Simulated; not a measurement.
# ScMn3Al8, r2SCAN +U: a self-consistent calculation at fixed positions

Program: an electronic-structure code (development build), plane waves with its own PAW datasets. The cell is a crystal's, with a point defect. It was generated, and needn't be a real material.

## Input

Lengths are in Å, energies in eV and positions fractional. Keys for the starting density, mixing and convergence are left out.

```yaml
crystal:
  lattice:
    - [0.056904, 0.064056, 5.019157]
    - [4.399109, -4.299295, 2.503382]
    - [4.483718, 4.440809, -2.404773]
  atoms:
    - { symbol: Sc, position: [0.024016, 0.004703, 0.017236] }
    - { symbol: Mn, position: [0.471378, 0.01264, 0.500881] }
    - { symbol: Mn, position: [0.539488, 0.489497, 0.009771] }
    - { symbol: Mn, position: [0.00023, 0.536754, 0.001278] }
    - { symbol: Al, position: [0.485979, 0.777191, 0.777362] }
    - { symbol: Al, position: [0.294879, 0.225964, 0.781593] }
    - { symbol: Al, position: [0.458424, 0.230804, 0.237241] }
    - { symbol: Al, position: [0.724667, 0.801647, 0.203724] }
    - { symbol: Al, position: [0.01225, 0.314524, 0.351749] }
    - { symbol: Al, position: [0.349917, 0.650942, 0.3331] }
    - { symbol: Al, position: [0.003719, 0.678358, 0.687925] }
    - { symbol: Al, position: [0.65473, 0.342402, 0.643517] }
kpoints:
  mp_grid: { grid: [4, 3, 3], shift: [0.5, 0.0, 0.5] }
magnetization:
  spin_polarized: false
scf:
  occupations: { method: fermi_dirac, width: 0.086 }
  lower_state_search: "off"
hamiltonian:
  pseudopotentials: { kind: paw }
  xc: r2scan
  hubbard:
    projectors: all-electron-ortho-atomic
    sites: [{ species: Mn, l: d, u_eff: 2.63 }]
basis:
  ecutwfc: 500
```

## Result

- Free energy: -18167.0885 eV per cell, -1513.9240 eV per atom (its zero depends on the PAW datasets)
- Energy extrapolated to zero smearing: -18167.0056 eV per cell
- Valence electrons: 80
- k-points at the start of the run: 18
- Spin: not polarised

Electrons near each atom are the smooth valence density's integral over a sphere (radii in Å: Sc 1.40, Mn 1.40, Al 1.40). The spheres may overlap, only waves up to 11 Å⁻¹ are summed, and the values aren't ionic charges.

| Atom | Electrons |
|---|---|
| Sc 1 | 9.44 |
| Mn 2 | 14.73 |
| Mn 3 | 14.76 |
| Mn 4 | 14.89 |
| Al 5 | 2.36 |
| Al 6 | 2.28 |
| Al 7 | 2.42 |
| Al 8 | 2.25 |
| Al 9 | 2.22 |
| Al 10 | 2.19 |
| Al 11 | 2.15 |
| Al 12 | 2.14 |

Eigenvalues of the Hubbard occupation matrices (for one spin):

- Mn 2 3d: 0.11 0.58 0.70 0.80 0.83
- Mn 3 3d: 0.32 0.37 0.72 0.79 0.82
- Mn 4 3d: 0.39 0.47 0.69 0.73 0.79

Long-wave Fourier components of the smooth valence density, as its integral over the cell times exp(-iG·r), in electrons:

| h k l | d, Å | Re | Im |
|---|---|---|---|
| 0 0 1 | 6.351 | 20.3 | -1.80 |
| 0 1 0 | 6.153 | -6.39 | 0.69 |
| 0 1 1 | 4.439 | -28.1 | 3.45 |
| 1 1 0 | 4.409 | -6.24 | -1.72 |
| 1 0 0 | 4.406 | -6.15 | -1.03 |
| 0 1 -1 | 4.399 | -27.0 | 3.67 |
| 1 0 -1 | 4.328 | 19.3 | 4.34 |
| 1 1 -1 | 4.312 | 18.5 | 1.99 |
| 1 1 1 | 3.183 | 16.5 | -0.69 |
| 0 0 2 | 3.175 | 35.2 | -2.95 |
| 1 0 1 | 3.174 | 17.3 | 3.45 |
| 1 2 0 | 3.098 | -5.95 | -4.90 |
| 1 -1 0 | 3.095 | -3.89 | -9.28 |
| 1 0 -2 | 3.088 | -4.39 | 0.29 |

This state isn't known to be the ground state.
